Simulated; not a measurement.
# NiSnF6, PBE +U: a self-consistent calculation at fixed positions

Program: an electronic-structure code (development build), plane waves with its own PAW datasets. The cell is strained, with displaced atoms. It was generated, and needn't be a real material.

## Input

Lengths are in Å, energies in eV and positions fractional. Keys for the starting density, mixing and convergence are left out.

```yaml
crystal:
  lattice:
    - [2.543852, 4.413152, 0.034375]
    - [-2.607971, 4.450171, -0.004747]
    - [-2.551762, 1.510959, 4.582489]
  atoms:
    - { symbol: Ni, position: [0.522527, 0.005055, 0.497314] }
    - { symbol: Sn, position: [0.981037, 0.007643, 0.005739] }
    - { symbol: F, position: [0.42737, 0.552778, 0.233818] }
    - { symbol: F, position: [0.99872, 0.189272, 0.236055] }
    - { symbol: F, position: [0.814547, 0.790384, 0.222101] }
    - { symbol: F, position: [0.575001, 0.432708, 0.761957] }
    - { symbol: F, position: [0.956347, 0.828153, 0.765558] }
    - { symbol: F, position: [0.196259, 0.230929, 0.72509] }
kpoints:
  mp_grid: { grid: [4, 5, 4], shift: [0.5, 0.0, 0.5] }
magnetization:
  spin_polarized: true
scf:
  occupations: { method: fermi_dirac, width: 0.0178 }
hamiltonian:
  pseudopotentials: { kind: paw }
  xc: pbe
  hubbard:
    projectors: all-electron-ortho-atomic
    sites: [{ species: Ni, l: d, u: 5.29, j: 0.61 }]
basis:
  ecutwfc: 420
```

## Result

- Free energy: -16711.7151 eV per cell, -2088.9644 eV per atom (its zero depends on the PAW datasets)
- Energy extrapolated to zero smearing: -16711.7151 eV per cell
- Valence electrons: 74
- k-points at the start of the run: 40
- Spin: collinear
- Total spin moment of the cell: about 2.0 μB

Electrons near each atom are the smooth valence density's integral over a sphere (radii in Å: Ni 1.38, Sn 1.40, F 0.96). The spheres may overlap, only waves up to 11 Å⁻¹ are summed, and the values aren't ionic charges. The spin moments are the program's own, from other spheres that don't overlap.

| Atom | Electrons | Spin moment, μB |
|---|---|---|
| Ni 1 | 16.46 | 1.80 |
| Sn 2 | 13.46 | 0.00 |
| F 3 | 6.68 | 0.02 |
| F 4 | 6.73 | 0.01 |
| F 5 | 6.85 | 0.01 |
| F 6 | 6.73 | 0.01 |
| F 7 | 6.73 | 0.03 |
| F 8 | 6.67 | 0.03 |

Eigenvalues of the Hubbard occupation matrices (spin up; spin down):

- Ni 1 3d: 1.00 1.00 1.00 1.00 1.00; 0.07 0.07 1.00 1.00 1.00

Long-wave Fourier components of the smooth valence density, as the integral over the cell of the density times exp(-iG·r), in electrons:

| h k l | d, Å | Re | Im |
|---|---|---|---|
| 0 0 1 | 4.597 | -2.49 | -0.56 |
| 0 1 1 | 4.250 | 0.02 | 1.50 |
| 1 0 0 | 4.234 | 0.71 | 4.96 |
| 1 1 0 | 4.210 | 0.86 | 5.15 |
| 0 1 0 | 3.775 | 19.9 | -1.89 |
| 1 1 1 | 3.739 | 20.8 | -2.35 |
| 1 0 -1 | 3.697 | 19.4 | 1.70 |
| 1 0 1 | 2.742 | 23.8 | 0.21 |
| 0 1 2 | 2.720 | 22.4 | -0.24 |
| 1 1 -1 | 2.712 | 24.5 | 0.78 |
| 1 2 1 | 2.579 | 6.43 | -2.43 |
| 1 -1 -1 | 2.575 | 6.56 | -1.45 |
| 2 1 0 | 2.547 | 3.87 | -1.31 |
| 0 1 -1 | 2.359 | -9.63 | 2.04 |

This state isn't known to be the ground state.
